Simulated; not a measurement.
# Sr2Se2O6LiGa2Pd, a composed functional: a self-consistent calculation at fixed positions

Program: an electronic-structure code (development build), plane waves with its own PAW datasets. The cell is a stack of two films. It was generated, and needn't be a real material.

## Input

Lengths are in Å, energies in eV and positions fractional. Keys for the starting density, mixing and convergence are left out.

```yaml
crystal:
  lattice:
    - [4.227573, -0.032697, 0.004402]
    - [0.043152, -5.697806, -0.003013]
    - [0.008588, 0.004454, 8.42298]
  atoms:
    - { symbol: Sr, position: [0.669778, 0.919215, 0.147956] }
    - { symbol: Sr, position: [0.69936, 0.427514, 0.572696] }
    - { symbol: Se, position: [0.200083, 0.948899, 0.462988] }
    - { symbol: Se, position: [0.226128, 0.420348, 0.257756] }
    - { symbol: O, position: [0.793621, 0.90724, 0.436462] }
    - { symbol: O, position: [0.577545, 0.414325, 0.276837] }
    - { symbol: O, position: [0.211538, 0.127022, 0.589136] }
    - { symbol: O, position: [0.152944, 0.65574, 0.121776] }
    - { symbol: O, position: [0.17069, 0.183254, 0.111002] }
    - { symbol: O, position: [0.216995, 0.659187, 0.571491] }
    - { symbol: Li, position: [0.962165, 0.727332, 0.887635] }
    - { symbol: Ga, position: [0.496988, 0.507265, 0.856157] }
    - { symbol: Ga, position: [0.491976, 0.987855, 0.873715] }
    - { symbol: Pd, position: [0.978128, 0.264793, 0.868325] }
kpoints:
  mp_grid: { grid: [4, 3, 2], shift: [0.0, 0.0, 0.0] }
magnetization:
  spin_polarized: false
scf:
  occupations: { method: methfessel_paxton, width: 0.0109 }
  lower_state_search: "off"
hamiltonian:
  pseudopotentials: { kind: paw }
  xc: { exchange: r2scan, correlation: pbe }
basis:
  ecutwfc: 500
```

## Result

- Free energy: -36242.8516 eV per cell, -2588.7751 eV per atom (its zero depends on the PAW datasets)
- Energy extrapolated to zero smearing: -36242.8516 eV per cell
- Valence electrons: 135
- k-points at the start of the run: 14
- Spin: not polarised

Electrons near each atom are the smooth valence density's integral over a sphere (radii in Å: Sr 1.40, Se 1.40, O 0.95, Li 1.40, Ga 1.40, Pd 1.40). The spheres may overlap, only waves up to 11 Å⁻¹ are summed, and the values aren't ionic charges.

| Atom | Electrons |
|---|---|
| Sr 1 | 8.17 |
| Sr 2 | 8.17 |
| Se 3 | 17.35 |
| Se 4 | 17.17 |
| O 5 | 5.78 |
| O 6 | 6.10 |
| O 7 | 6.14 |
| O 8 | 5.74 |
| O 9 | 5.71 |
| O 10 | 5.68 |
| Li 11 | 3.12 |
| Ga 12 | 12.15 |
| Ga 13 | 12.08 |
| Pd 14 | 17.48 |

Long-wave Fourier components of the smooth valence density, as its integral over the cell times exp(-iG·r), in electrons:

| h k l | d, Å | Re | Im |
|---|---|---|---|
| 0 0 1 | 8.423 | 4.03 | 1.03 |
| 0 1 0 | 5.697 | -1.18 | -13.3 |
| 0 1 -1 | 4.721 | -12.7 | -13.2 |
| 0 1 1 | 4.717 | -1.37 | -7.08 |
| 1 0 0 | 4.227 | 0.81 | -22.6 |
| 0 0 2 | 4.212 | 2.61 | 19.6 |
| 1 0 1 | 3.781 | -15.8 | 4.68 |
| 1 0 -1 | 3.775 | 5.97 | 12.1 |
| 1 1 0 | 3.420 | 2.00 | -8.76 |
| 0 1 -2 | 3.388 | 16.6 | 9.18 |
| 0 1 2 | 3.385 | 32.0 | 15.7 |
| 1 -1 0 | 3.370 | 5.85 | 9.32 |
| 1 1 1 | 3.170 | 8.57 | 9.15 |
| 1 1 -1 | 3.168 | -36.1 | -6.05 |

This state isn't known to be the ground state.
